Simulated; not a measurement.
# O4Ta4N4, r2SCAN: a self-consistent calculation at fixed positions

Program: an electronic-structure code (development build), plane waves with its own PAW datasets. The cell is disordered. It was generated, and needn't be a real material.

## Input

Lengths are in Å, energies in eV and positions fractional. Keys for the starting density, mixing and convergence are left out.

```yaml
crystal:
  lattice:
    - [5.017458, -0.45175, -0.5747]
    - [-0.197429, 5.996947, 0.060401]
    - [0.194533, 0.470977, 4.677873]
  atoms:
    - { symbol: O, position: [0.678491, 0.365238, 0.579304] }
    - { symbol: O, position: [0.105485, 0.54722, 0.806525] }
    - { symbol: O, position: [0.453246, 0.66671, 0.488058] }
    - { symbol: O, position: [0.285208, 0.785061, 0.894259] }
    - { symbol: Ta, position: [0.967576, 0.160375, 0.88086] }
    - { symbol: Ta, position: [0.073783, 0.440393, 0.34357] }
    - { symbol: Ta, position: [0.122355, 0.914598, 0.432357] }
    - { symbol: Ta, position: [0.719051, 0.687644, 0.91207] }
    - { symbol: "N", position: [0.571569, 0.300552, 0.96988] }
    - { symbol: "N", position: [0.392862, 0.183784, 0.683833] }
    - { symbol: "N", position: [0.637528, 0.058805, 0.522719] }
    - { symbol: "N", position: [0.504999, 0.008447, 0.986] }
kpoints:
  mp_grid: { grid: [4, 3, 4], shift: [0.5, 0.0, 0.0] }
magnetization:
  spin_polarized: false
scf:
  occupations: { method: fermi_dirac, width: 0.0217 }
  lower_state_search: "off"
hamiltonian:
  pseudopotentials: { kind: paw }
  xc: r2scan
basis:
  ecutwfc: 500
```

## Result

- Free energy: -43568.2496 eV per cell, -3630.6875 eV per atom (its zero depends on the PAW datasets)
- Energy extrapolated to zero smearing: -43568.2437 eV per cell
- Valence electrons: 96
- k-points at the start of the run: 24
- Spin: not polarised

Electrons near each atom are the smooth valence density's integral over a sphere (radii in Å: O 0.95, Ta 1.40, N 1.02). The spheres may overlap, only waves up to 11 Å⁻¹ are summed, and the values aren't ionic charges.

| Atom | Electrons |
|---|---|
| O 1 | 5.57 |
| O 2 | 5.65 |
| O 3 | 5.57 |
| O 4 | 5.62 |
| Ta 5 | 11.19 |
| Ta 6 | 10.97 |
| Ta 7 | 10.92 |
| Ta 8 | 10.83 |
| N 9 | 4.69 |
| N 10 | 4.81 |
| N 11 | 4.51 |
| N 12 | 4.70 |

Long-wave Fourier components of the smooth valence density, as its integral over the cell times exp(-iG·r), in electrons:

| h k l | d, Å | Re | Im |
|---|---|---|---|
| 0 1 0 | 5.925 | -0.58 | -0.12 |
| 1 0 0 | 5.020 | 5.08 | -2.17 |
| 0 0 1 | 4.667 | -0.49 | 15.2 |
| 1 -1 0 | 4.068 | -9.29 | 0.77 |
| 0 1 1 | 3.858 | 3.26 | 3.08 |
| 1 1 0 | 3.630 | 3.01 | -5.67 |
| 1 0 -1 | 3.541 | 4.16 | 12.4 |
| 0 1 -1 | 3.500 | -0.19 | -0.03 |
| 1 0 1 | 3.307 | -5.38 | 1.58 |
| 1 -1 -1 | 3.274 | 1.03 | 2.01 |
| 0 2 0 | 2.963 | -1.73 | -3.39 |
| 1 -1 1 | 2.894 | 3.84 | 2.71 |
| 1 1 1 | 2.882 | -5.90 | 0.05 |
| 1 1 -1 | 2.849 | -7.14 | -4.45 |

This state isn't known to be the ground state.
